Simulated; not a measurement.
# Fe4Sb4S4, BLYP: a self-consistent calculation at fixed positions

Program: an electronic-structure code (development build), plane waves with its own PAW datasets. The cell matches entry 9000017 of the Crystallography Open Database, at 0.995 times its volume per atom.

## Input

Lengths are in Å, energies in eV and positions fractional. Keys for the starting density, mixing and convergence are left out.

```yaml
crystal:
  lattice:
    - [6.01026986, 0.0, 0.0]
    - [0.0, 5.92041532, 0.0]
    - [2.26412456, 0.0, 5.56750665]
  atoms:
    - { symbol: Fe, position: [0.7, 0.015, 0.3] }
    - { symbol: Fe, position: [0.3, 0.515, 0.2] }
    - { symbol: Fe, position: [0.3, 0.985, 0.7] }
    - { symbol: Fe, position: [0.7, 0.485, 0.8] }
    - { symbol: Sb, position: [0.149, 0.131, 0.132] }
    - { symbol: Sb, position: [0.851, 0.631, 0.368] }
    - { symbol: Sb, position: [0.851, 0.869, 0.868] }
    - { symbol: Sb, position: [0.149, 0.369, 0.632] }
    - { symbol: S, position: [0.644, 0.145, 0.667] }
    - { symbol: S, position: [0.356, 0.645, 0.833] }
    - { symbol: S, position: [0.356, 0.855, 0.333] }
    - { symbol: S, position: [0.644, 0.355, 0.167] }
kpoints:
  mp_grid: { grid: [3, 3, 3], shift: [0.0, 0.5, 0.0] }
magnetization:
  spin_polarized: false
scf:
  occupations: { method: fermi_dirac }
  lower_state_search: "off"
hamiltonian:
  pseudopotentials: { kind: paw }
  xc: blyp
basis:
  ecutwfc: 420
```

## Result

- Free energy: -47586.4362 eV per cell, -3965.5364 eV per atom (its zero depends on the PAW datasets)
- Energy extrapolated to zero smearing: -47586.4201 eV per cell
- Valence electrons: 148
- k-points at the start of the run: 10
- Spin: not polarised

Electrons near each atom are the smooth valence density's integral over a sphere (radii in Å: Fe 1.40, Sb 1.40, S 1.32). The spheres may overlap, only waves up to 11 Å⁻¹ are summed, and the values aren't ionic charges.

| Atom | Electrons |
|---|---|
| Fe 1 | 16.38 |
| Fe 2 | 16.38 |
| Fe 3 | 16.38 |
| Fe 4 | 16.38 |
| Sb 5 | 13.26 |
| Sb 6 | 13.26 |
| Sb 7 | 13.26 |
| Sb 8 | 13.26 |
| S 9 | 5.60 |
| S 10 | 5.60 |
| S 11 | 5.60 |
| S 12 | 5.60 |

Long-wave Fourier components of the smooth valence density, as its integral over the cell times exp(-iG·r), in electrons:

| h k l | d, Å | Re | Im |
|---|---|---|---|
| 1 0 0 | 5.567 | 0.28 | 0.00 |
| 0 1 1 | 4.056 | -0.82 | 0.00 |
| 0 1 -1 | 4.056 | -0.82 | 0.00 |
| 1 1 0 | 4.056 | -11.6 | 0.00 |
| 1 -1 0 | 4.056 | 11.6 | 0.00 |
| 1 1 1 | 3.814 | 42.7 | 0.00 |
| 1 -1 1 | 3.814 | 42.7 | 0.00 |
| 1 0 2 | 2.979 | -34.1 | 0.00 |
| 0 2 0 | 2.960 | 39.8 | 0.00 |
| 1 1 -1 | 2.919 | -7.17 | 0.00 |
| 1 -1 -1 | 2.919 | -7.17 | 0.00 |
| 0 0 2 | 2.784 | -43.4 | 0.00 |
| 2 0 0 | 2.784 | -47.9 | 0.00 |
| 1 1 2 | 2.661 | -15.1 | 0.00 |

This state isn't known to be the ground state.
